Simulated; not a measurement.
# Tl4Ca2O7F, PBE: a self-consistent calculation at fixed positions

Program: an electronic-structure code (development build), plane waves with its own PAW datasets. The cell is a crystal's, with a point defect. It was generated, and needn't be a real material.

## Input

Lengths are in Å, energies in eV and positions fractional. Keys for the starting density, mixing and convergence are left out.

```yaml
crystal:
  lattice:
    - [3.391502, 0.004922, -0.005478]
    - [1.687594, -5.588389, -0.008731]
    - [0.017263, -0.011394, -11.099158]
  atoms:
    - { symbol: Tl, position: [0.352598, 0.283023, 0.928531] }
    - { symbol: Tl, position: [0.647441, 0.739198, 0.438199] }
    - { symbol: Tl, position: [0.659064, 0.755727, 0.062815] }
    - { symbol: Tl, position: [0.413355, 0.237036, 0.573943] }
    - { symbol: Ca, position: [0.146864, 0.75859, 0.755013] }
    - { symbol: Ca, position: [0.87413, 0.190208, 0.267546] }
    - { symbol: O, position: [0.238517, 0.40894, 0.370243] }
    - { symbol: O, position: [0.760615, 0.579707, 0.853012] }
    - { symbol: O, position: [0.640752, 0.622906, 0.634626] }
    - { symbol: O, position: [0.275629, 0.434661, 0.129636] }
    - { symbol: O, position: [0.020052, 0.98556, 0.007782] }
    - { symbol: O, position: [0.99614, 0.993407, 0.501986] }
    - { symbol: F, position: [0.515802, 0.041593, 0.729326] }
    - { symbol: O, position: [0.559549, 0.940224, 0.245745] }
kpoints:
  mp_grid: { grid: [6, 3, 2], shift: [0.5, 0.5, 0.5] }
magnetization:
  spin_polarized: true
scf:
  occupations: { method: gaussian, width: 0.2942 }
hamiltonian:
  pseudopotentials: { kind: paw }
  xc: pbe
total_charge: 2
basis:
  ecutwfc: 420
```

## Result

- Free energy: -54203.2376 eV per cell, -3871.6598 eV per atom (its zero depends on the PAW datasets)
- Energy extrapolated to zero smearing: -54203.0985 eV per cell
- Valence electrons: 119
- k-points at the start of the run: 18
- Spin: collinear, with every site's spin moment under 0.01 μB

Electrons near each atom are the smooth valence density's integral over a sphere (radii in Å: Tl 1.40, Ca 1.40, O 0.95, F 0.96). The spheres may overlap, only waves up to 11 Å⁻¹ are summed, and the values aren't ionic charges.

| Atom | Electrons |
|---|---|
| Tl 1 | 10.98 |
| Tl 2 | 11.06 |
| Tl 3 | 11.12 |
| Tl 4 | 11.15 |
| Ca 5 | 8.71 |
| Ca 6 | 8.62 |
| O 7 | 5.40 |
| O 8 | 5.47 |
| O 9 | 5.46 |
| O 10 | 5.35 |
| O 11 | 5.49 |
| O 12 | 5.52 |
| F 13 | 6.71 |
| O 14 | 5.52 |

Long-wave Fourier components of the smooth valence density, as its integral over the cell times exp(-iG·r), in electrons:

| h k l | d, Å | Re | Im |
|---|---|---|---|
| 0 0 1 | 11.099 | -1.79 | 2.68 |
| 0 1 0 | 5.591 | 5.65 | 3.29 |
| 0 0 2 | 5.550 | 7.83 | -0.88 |
| 0 1 1 | 4.997 | -6.90 | -0.55 |
| 0 1 -1 | 4.989 | 0.58 | 3.01 |
| 0 1 2 | 3.943 | 0.61 | -4.07 |
| 0 1 -2 | 3.934 | -4.31 | 5.31 |
| 0 0 3 | 3.700 | 3.07 | -2.11 |
| 1 0 0 | 3.248 | -15.1 | 2.75 |
| 1 1 0 | 3.243 | -18.1 | 5.68 |
| 1 0 1 | 3.119 | 9.19 | -7.49 |
| 1 1 1 | 3.116 | -4.45 | 1.27 |
| 1 0 -1 | 3.115 | -2.00 | 2.67 |
| 1 1 -1 | 3.110 | 2.10 | 1.68 |

This state isn't known to be the ground state.
